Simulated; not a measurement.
# PdI2Cs2Br4, r2SCAN: a self-consistent calculation at fixed positions

Program: an electronic-structure code (development build), plane waves with its own PAW datasets. The cell matches entry 1535198 of the Crystallography Open Database, at 0.976 times its volume per atom.

## Input

Lengths are in Å, energies in eV and positions fractional. Keys for the starting density, mixing and convergence are left out.

```yaml
crystal:
  lattice:
    - [-4.210069, 4.210069, 4.505482]
    - [4.210069, -4.210069, 4.505482]
    - [4.210069, 4.210069, -4.505482]
  atoms:
    - { symbol: Pd, position: [0.0, 0.0, 0.0] }
    - { symbol: I, position: [0.34815, 0.34815, 0.0] }
    - { symbol: I, position: [0.65185, 0.65185, 0.0] }
    - { symbol: Cs, position: [0.75, 0.25, 0.5] }
    - { symbol: Cs, position: [0.25, 0.75, 0.5] }
    - { symbol: Br, position: [0.20356, 0.20356, 0.40712] }
    - { symbol: Br, position: [0.20356, 0.79644, 0.0] }
    - { symbol: Br, position: [0.79644, 0.79644, 0.59288] }
    - { symbol: Br, position: [0.79644, 0.20356, 0.0] }
kpoints:
  mp_grid: { grid: [3, 3, 3], shift: [0.0, 0.0, 0.0] }
magnetization:
  spin_polarized: false
scf:
  occupations: { method: gaussian, width: 0.0365 }
  lower_state_search: "off"
hamiltonian:
  pseudopotentials: { kind: paw }
  xc: r2scan
basis:
  ecutwfc: 500
```

## Result

- Free energy: -44595.0210 eV per cell, -4955.0023 eV per atom (its zero depends on the PAW datasets)
- Energy extrapolated to zero smearing: -44595.0210 eV per cell
- Valence electrons: 98
- k-points at the start of the run: 6
- Spin: not polarised

Electrons near each atom are the smooth valence density's integral over a sphere (radii in Å: Pd 1.40, I 1.40, Cs 1.40, Br 1.40). The spheres may overlap, only waves up to 11 Å⁻¹ are summed, and the values aren't ionic charges.

| Atom | Electrons |
|---|---|
| Pd 1 | 17.38 |
| I 2 | 15.04 |
| I 3 | 15.04 |
| Cs 4 | 6.67 |
| Cs 5 | 6.67 |
| Br 6 | 6.14 |
| Br 7 | 6.14 |
| Br 8 | 6.14 |
| Br 9 | 6.14 |

Long-wave Fourier components of the smooth valence density, as its integral over the cell times exp(-iG·r), in electrons:

| h k l | d, Å | Re | Im |
|---|---|---|---|
| 0 1 0 | 6.152 | 5.55 | 0.00 |
| 0 1 -1 | 6.152 | 5.55 | 0.00 |
| 1 0 0 | 6.152 | 5.55 | 0.00 |
| 1 0 -1 | 6.152 | 5.55 | 0.00 |
| 1 -1 0 | 5.954 | 33.9 | 0.00 |
| 0 0 1 | 5.954 | 33.9 | 0.00 |
| 1 1 -1 | 4.505 | 14.2 | 0.00 |
| 1 -1 -1 | 4.210 | 34.1 | 0.00 |
| 1 -1 1 | 4.210 | 34.1 | 0.00 |
| 0 2 -1 | 3.593 | 14.7 | 0.00 |
| 1 1 0 | 3.593 | 14.7 | 0.00 |
| 1 1 -2 | 3.593 | 14.7 | 0.00 |
| 2 0 -1 | 3.593 | 14.7 | 0.00 |
| 2 -1 -1 | 3.474 | -3.79 | 0.00 |

This state isn't known to be the ground state.
